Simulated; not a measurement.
# Ca2Al4SnB2O6Mg, a composed functional: a self-consistent calculation at fixed positions

Program: an electronic-structure code (development build), plane waves with its own PAW datasets. The cell is a stack of two films. It was generated, and needn't be a real material.

## Input

Lengths are in Å, energies in eV and positions fractional. Keys for the starting density, mixing and convergence are left out.

```yaml
crystal:
  lattice:
    - [5.693393, 0.040095, 0.01781]
    - [2.37168, -4.587993, 0.033768]
    - [0.028944, -0.052619, 9.226981]
  atoms:
    - { symbol: Ca, position: [0.410211, 0.404522, 0.428708] }
    - { symbol: Ca, position: [0.069762, 0.09748, 0.305638] }
    - { symbol: Al, position: [0.611252, 0.551945, 0.098848] }
    - { symbol: Al, position: [0.069083, 0.56814, 0.104628] }
    - { symbol: Al, position: [0.606562, 0.035921, 0.085097] }
    - { symbol: Al, position: [0.77827, 0.709765, 0.387452] }
    - { symbol: Sn, position: [0.738702, 0.481707, 0.639646] }
    - { symbol: B, position: [0.905482, 0.394975, 0.949563] }
    - { symbol: B, position: [0.446827, 0.137792, 0.719216] }
    - { symbol: O, position: [0.002363, 0.750195, 0.654067] }
    - { symbol: O, position: [0.846875, 0.712189, 0.948768] }
    - { symbol: O, position: [0.849568, 0.276735, 0.844743] }
    - { symbol: O, position: [0.537968, 0.227089, 0.631141] }
    - { symbol: O, position: [0.478659, 0.836821, 0.739647] }
    - { symbol: O, position: [0.444073, 0.261687, 0.850125] }
    - { symbol: Mg, position: [0.17848, 0.696955, 0.838505] }
kpoints:
  mp_grid: { grid: [4, 4, 2], shift: [0.5, 0.5, 0.5] }
magnetization:
  spin_polarized: false
scf:
  occupations: { method: cold, width: 0.0367 }
  lower_state_search: "off"
hamiltonian:
  pseudopotentials: { kind: paw }
  xc: { exchange: r2scan, correlation: pbe }
basis:
  ecutwfc: 500
```

## Result

- Free energy: -17493.4718 eV per cell, -1093.3420 eV per atom (its zero depends on the PAW datasets)
- Energy extrapolated to zero smearing: -17493.4724 eV per cell
- Valence electrons: 98
- k-points at the start of the run: 16
- Spin: not polarised

Electrons near each atom are the smooth valence density's integral over a sphere (radii in Å: Ca 1.40, Al 1.40, Sn 1.40, B 1.15, O 0.95, Mg 1.40). The spheres may overlap, only waves up to 11 Å⁻¹ are summed, and the values aren't ionic charges.

| Atom | Electrons |
|---|---|
| Ca 1 | 8.65 |
| Ca 2 | 8.45 |
| Al 3 | 2.28 |
| Al 4 | 2.63 |
| Al 5 | 2.04 |
| Al 6 | 1.98 |
| Sn 7 | 12.41 |
| B 8 | 4.64 |
| B 9 | 6.06 |
| O 10 | 5.58 |
| O 11 | 5.92 |
| O 12 | 5.96 |
| O 13 | 6.22 |
| O 14 | 5.85 |
| O 15 | 5.91 |
| Mg 16 | 9.37 |

Long-wave Fourier components of the smooth valence density, as its integral over the cell times exp(-iG·r), in electrons:

| h k l | d, Å | Re | Im |
|---|---|---|---|
| 0 0 1 | 9.226 | -3.83 | 29.3 |
| 1 0 0 | 5.076 | -1.66 | 7.20 |
| 0 0 2 | 4.613 | -12.4 | 7.23 |
| 0 1 0 | 4.604 | -14.3 | -3.05 |
| 1 1 0 | 4.602 | 5.20 | 4.96 |
| 1 0 1 | 4.448 | 1.02 | -7.63 |
| 1 0 -1 | 4.447 | 16.9 | 6.78 |
| 0 1 1 | 4.139 | -2.82 | -1.92 |
| 1 1 1 | 4.138 | -10.8 | 0.91 |
| 0 1 -1 | 4.101 | 9.89 | 16.3 |
| 1 1 -1 | 4.099 | -0.19 | 0.57 |
| 1 0 2 | 3.414 | 13.7 | 10.8 |
| 1 0 -2 | 3.413 | -15.6 | 0.30 |
| 0 1 2 | 3.278 | -5.18 | 1.57 |

This state isn't known to be the ground state.
